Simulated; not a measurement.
# VF6Cs2Tl, PBE: a self-consistent calculation at fixed positions

Program: an electronic-structure code (development build), plane waves with its own PAW datasets. The cell matches entry 1534151 of the Crystallography Open Database, at 0.999 times its volume per atom.

## Input

Lengths are in Å, energies in eV and positions fractional. Keys for the starting density, mixing and convergence are left out.

```yaml
crystal:
  lattice:
    - [0.0, 4.615153, 4.615153]
    - [4.615153, 0.0, 4.615153]
    - [4.615153, 4.615153, 0.0]
  atoms:
    - { symbol: V, position: [0.0, 0.0, 0.0] }
    - { symbol: F, position: [0.79, 0.21, 0.21] }
    - { symbol: F, position: [0.21, 0.79, 0.21] }
    - { symbol: F, position: [0.21, 0.79, 0.79] }
    - { symbol: F, position: [0.79, 0.21, 0.79] }
    - { symbol: F, position: [0.21, 0.21, 0.79] }
    - { symbol: F, position: [0.79, 0.79, 0.21] }
    - { symbol: Cs, position: [0.25, 0.25, 0.25] }
    - { symbol: Cs, position: [0.75, 0.75, 0.75] }
    - { symbol: Tl, position: [0.5, 0.5, 0.5] }
kpoints:
  mp_grid: { grid: [4, 4, 4], shift: [0.0, 0.0, 0.0] }
magnetization:
  spin_polarized: false
scf:
  occupations: { method: fermi_dirac }
  lower_state_search: "off"
hamiltonian:
  pseudopotentials: { kind: paw }
  xc: pbe
basis:
  ecutwfc: 420
```

## Result

- Free energy: -30557.5357 eV per cell, -3055.7536 eV per atom (its zero depends on the PAW datasets)
- Energy extrapolated to zero smearing: -30557.3465 eV per cell
- Valence electrons: 86
- k-points at the start of the run: 8
- Spin: not polarised

Electrons near each atom are the smooth valence density's integral over a sphere (radii in Å: V 1.40, F 0.96, Cs 1.40, Tl 1.40). The spheres may overlap, only waves up to 11 Å⁻¹ are summed, and the values aren't ionic charges.

| Atom | Electrons |
|---|---|
| V 1 | 13.03 |
| F 2 | 6.71 |
| F 3 | 6.71 |
| F 4 | 6.71 |
| F 5 | 6.71 |
| F 6 | 6.71 |
| F 7 | 6.71 |
| Cs 8 | 6.69 |
| Cs 9 | 6.69 |
| Tl 10 | 11.16 |

Long-wave Fourier components of the smooth valence density, as its integral over the cell times exp(-iG·r), in electrons:

| h k l | d, Å | Re | Im |
|---|---|---|---|
| 0 0 1 | 5.329 | 10.4 | 0.00 |
| 0 1 0 | 5.329 | 10.4 | 0.00 |
| 1 0 0 | 5.329 | 10.4 | 0.00 |
| 1 1 1 | 5.329 | 10.4 | 0.00 |
| 0 1 1 | 4.615 | 23.5 | 0.00 |
| 1 0 1 | 4.615 | 23.5 | 0.00 |
| 1 1 0 | 4.615 | 23.5 | 0.00 |
| 1 2 1 | 3.263 | 14.5 | 0.00 |
| 2 1 1 | 3.263 | 14.5 | 0.00 |
| 0 1 -1 | 3.263 | 14.5 | 0.00 |
| 1 0 -1 | 3.263 | 14.5 | 0.00 |
| 1 1 2 | 3.263 | 14.5 | 0.00 |
| 1 -1 0 | 3.263 | 14.5 | 0.00 |
| 0 1 2 | 2.783 | -0.60 | 0.00 |

This state isn't known to be the ground state.
